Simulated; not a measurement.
# CaPb3, PBE: a self-consistent calculation at fixed positions

Program: an electronic-structure code (development build), plane waves with its own PAW datasets. The cell is disordered. It was generated, and needn't be a real material.

## Input

Lengths are in Å, energies in eV and positions fractional. Keys for the starting density, mixing and convergence are left out.

```yaml
crystal:
  lattice:
    - [5.401227, -0.303456, 0.729231]
    - [0.209667, 4.452898, 0.478688]
    - [-0.134822, 0.577497, 5.566234]
  atoms:
    - { symbol: Ca, position: [0.375453, 0.905143, 0.520223] }
    - { symbol: Pb, position: [0.325901, 0.296181, 0.966653] }
    - { symbol: Pb, position: [0.884084, 0.821347, 0.137337] }
    - { symbol: Pb, position: [0.856082, 0.479485, 0.693295] }
kpoints:
  mp_grid: { grid: [4, 4, 4], shift: [0.5, 0.5, 0.0] }
magnetization:
  spin_polarized: false
scf:
  occupations: { method: fermi_dirac }
  lower_state_search: "off"
hamiltonian:
  pseudopotentials: { kind: paw }
  xc: pbe
basis:
  ecutwfc: 420
```

## Result

- Free energy: -37536.5678 eV per cell, -9384.1419 eV per atom (its zero depends on the PAW datasets)
- Energy extrapolated to zero smearing: -37536.5323 eV per cell
- Valence electrons: 52
- k-points at the start of the run: 32
- Spin: not polarised

Electrons near each atom are the smooth valence density's integral over a sphere (radii in Å: Ca 1.40, Pb 1.40). The spheres may overlap, only waves up to 11 Å⁻¹ are summed, and the values aren't ionic charges.

| Atom | Electrons |
|---|---|
| Ca 1 | 8.38 |
| Pb 2 | 12.07 |
| Pb 3 | 12.00 |
| Pb 4 | 12.05 |

Long-wave Fourier components of the smooth valence density, as its integral over the cell times exp(-iG·r), in electrons:

| h k l | d, Å | Re | Im |
|---|---|---|---|
| 0 0 1 | 5.446 | 6.62 | 5.37 |
| 1 0 0 | 5.429 | 4.58 | 0.74 |
| 0 1 0 | 4.385 | -2.67 | 2.13 |
| 1 0 1 | 4.063 | 3.20 | -3.49 |
| 0 1 1 | 3.827 | 6.64 | -18.1 |
| 1 0 -1 | 3.659 | 2.71 | -0.59 |
| 1 -1 0 | 3.439 | 4.12 | -11.9 |
| 1 1 0 | 3.384 | -13.8 | 0.72 |
| 1 1 1 | 3.218 | 7.30 | 15.1 |
| 0 1 -1 | 3.114 | -9.33 | 4.10 |
| 1 -1 -1 | 3.044 | 16.0 | 9.13 |
| 1 -1 1 | 2.788 | 20.4 | -8.99 |
| 0 0 2 | 2.723 | 4.85 | -9.64 |
| 2 0 0 | 2.714 | -4.70 | 23.7 |

This state isn't known to be the ground state.
